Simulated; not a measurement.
# O4Br2Cd2Tl2, r2SCAN: a self-consistent calculation at fixed positions

Program: an electronic-structure code (development build), plane waves with its own PAW datasets. The cell is a known structure type with other elements put in, then strained and with its atoms displaced. It was generated, and needn't be a real material.

## Input

Lengths are in Å, energies in eV and positions fractional. Keys for the starting density, mixing and convergence are left out.

```yaml
crystal:
  lattice:
    - [7.868513, 0.010949, 0.007984]
    - [0.005974, 4.319624, -0.00597]
    - [-1.249616, -0.010309, 6.138482]
  atoms:
    - { symbol: O, position: [0.865067, 0.238205, 0.53311] }
    - { symbol: O, position: [0.105081, 0.724607, 0.481625] }
    - { symbol: O, position: [0.399107, 0.2329, 0.565108] }
    - { symbol: O, position: [0.603292, 0.770564, 0.452415] }
    - { symbol: Br, position: [0.801505, 0.780506, 0.042924] }
    - { symbol: Br, position: [0.180335, 0.281337, 0.972999] }
    - { symbol: Cd, position: [0.932144, 0.756909, 0.668386] }
    - { symbol: Cd, position: [0.086644, 0.27452, 0.348404] }
    - { symbol: Tl, position: [0.591044, 0.221583, 0.335635] }
    - { symbol: Tl, position: [0.40228, 0.762202, 0.699538] }
kpoints:
  mp_grid: { grid: [3, 4, 3], shift: [0.0, 0.5, 0.5] }
magnetization:
  spin_polarized: false
scf:
  occupations: { method: fermi_dirac }
  lower_state_search: "off"
hamiltonian:
  pseudopotentials: { kind: paw }
  xc: r2scan
basis:
  ecutwfc: 500
```

## Result

- Free energy: -47309.4579 eV per cell, -4730.9458 eV per atom (its zero depends on the PAW datasets)
- Energy extrapolated to zero smearing: -47309.4094 eV per cell
- Valence electrons: 104
- k-points at the start of the run: 18
- Spin: not polarised

Electrons near each atom are the smooth valence density's integral over a sphere (radii in Å: O 0.95, Br 1.40, Cd 1.40, Tl 1.40). The spheres may overlap, only waves up to 11 Å⁻¹ are summed, and the values aren't ionic charges.

| Atom | Electrons |
|---|---|
| O 1 | 5.56 |
| O 2 | 5.65 |
| O 3 | 5.53 |
| O 4 | 5.54 |
| Br 5 | 6.02 |
| Br 6 | 6.07 |
| Cd 7 | 18.78 |
| Cd 8 | 18.66 |
| Tl 9 | 11.19 |
| Tl 10 | 11.06 |

Long-wave Fourier components of the smooth valence density, as its integral over the cell times exp(-iG·r), in electrons:

| h k l | d, Å | Re | Im |
|---|---|---|---|
| 1 0 0 | 7.712 | 17.4 | -1.16 |
| 0 0 1 | 6.140 | -38.8 | 2.55 |
| 1 0 -1 | 5.348 | -5.03 | -0.89 |
| 1 0 1 | 4.397 | -5.70 | 0.71 |
| 0 1 0 | 4.320 | 1.31 | 0.23 |
| 2 0 0 | 3.856 | 21.1 | -2.38 |
| 1 1 0 | 3.772 | -15.8 | 5.52 |
| 1 -1 0 | 3.765 | 6.62 | 2.89 |
| 2 0 -1 | 3.603 | 17.9 | 0.13 |
| 0 1 -1 | 3.538 | 31.9 | 0.82 |
| 0 1 1 | 3.528 | -33.0 | 4.12 |
| 1 1 -1 | 3.367 | 8.25 | -6.75 |
| 1 -1 -1 | 3.354 | -6.78 | 0.35 |
| 1 -1 1 | 3.083 | 17.9 | 1.28 |

This state isn't known to be the ground state.
